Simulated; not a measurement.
# YbC12, PBE: a self-consistent calculation at fixed positions

Program: an electronic-structure code (development build), plane waves with its own PAW datasets. The cell is a known structure type with other elements put in, at an estimated volume. It was generated, and needn't be a real material.

## Input

Lengths are in Å, energies in eV and positions fractional. Keys for the starting density, mixing and convergence are left out.

```yaml
crystal:
  lattice:
    - [0.0, 3.855758, 3.855758]
    - [3.855758, 0.0, 3.855758]
    - [3.855758, 3.855758, 0.0]
  atoms:
    - { symbol: Yb, position: [0.0, 0.0, 0.0] }
    - { symbol: C, position: [0.5, 0.5, 0.83852] }
    - { symbol: C, position: [0.83852, 0.16148, 0.5] }
    - { symbol: C, position: [0.5, 0.5, 0.16148] }
    - { symbol: C, position: [0.16148, 0.83852, 0.5] }
    - { symbol: C, position: [0.83852, 0.5, 0.5] }
    - { symbol: C, position: [0.5, 0.83852, 0.16148] }
    - { symbol: C, position: [0.16148, 0.5, 0.5] }
    - { symbol: C, position: [0.5, 0.16148, 0.83852] }
    - { symbol: C, position: [0.83852, 0.5, 0.16148] }
    - { symbol: C, position: [0.5, 0.83852, 0.5] }
    - { symbol: C, position: [0.16148, 0.5, 0.83852] }
    - { symbol: C, position: [0.5, 0.16148, 0.5] }
kpoints:
  mp_grid: { grid: [4, 4, 4], shift: [0.0, 0.0, 0.0] }
magnetization:
  spin_polarized: false
scf:
  occupations: { method: fermi_dirac }
  lower_state_search: "off"
hamiltonian:
  pseudopotentials: { kind: paw }
  xc: pbe
basis:
  ecutwfc: 420
```

## Result

- Free energy: -16776.2700 eV per cell, -1290.4823 eV per atom (its zero depends on the PAW datasets)
- Energy extrapolated to zero smearing: -16776.1746 eV per cell
- Valence electrons: 72
- k-points at the start of the run: 8
- Spin: not polarised

Electrons near each atom are the smooth valence density's integral over a sphere (radii in Å: Yb 1.40, C 1.06). The spheres may overlap, only waves up to 11 Å⁻¹ are summed, and the values aren't ionic charges.

| Atom | Electrons |
|---|---|
| Yb 1 | 21.99 |
| C 2 | 3.75 |
| C 3 | 3.75 |
| C 4 | 3.75 |
| C 5 | 3.75 |
| C 6 | 3.75 |
| C 7 | 3.75 |
| C 8 | 3.75 |
| C 9 | 3.75 |
| C 10 | 3.75 |
| C 11 | 3.75 |
| C 12 | 3.75 |
| C 13 | 3.75 |

Long-wave Fourier components of the smooth valence density, as its integral over the cell times exp(-iG·r), in electrons:

| h k l | d, Å | Re | Im |
|---|---|---|---|
| 0 1 0 | 4.452 | 11.1 | 0.00 |
| 1 0 0 | 4.452 | 11.1 | 0.00 |
| 1 1 1 | 4.452 | 11.1 | 0.00 |
| 0 0 1 | 4.452 | 11.1 | 0.00 |
| 1 1 0 | 3.856 | 18.0 | 0.00 |
| 0 1 1 | 3.856 | 18.0 | 0.00 |
| 1 0 1 | 3.856 | 18.0 | 0.00 |
| 1 -1 0 | 2.726 | 9.02 | 0.00 |
| 0 1 -1 | 2.726 | 9.02 | 0.00 |
| 1 0 -1 | 2.726 | 9.02 | 0.00 |
| 1 2 1 | 2.726 | 9.02 | 0.00 |
| 2 1 1 | 2.726 | 9.02 | 0.00 |
| 1 1 2 | 2.726 | 9.02 | 0.00 |
| 0 2 1 | 2.325 | 18.3 | 0.00 |

This state isn't known to be the ground state.
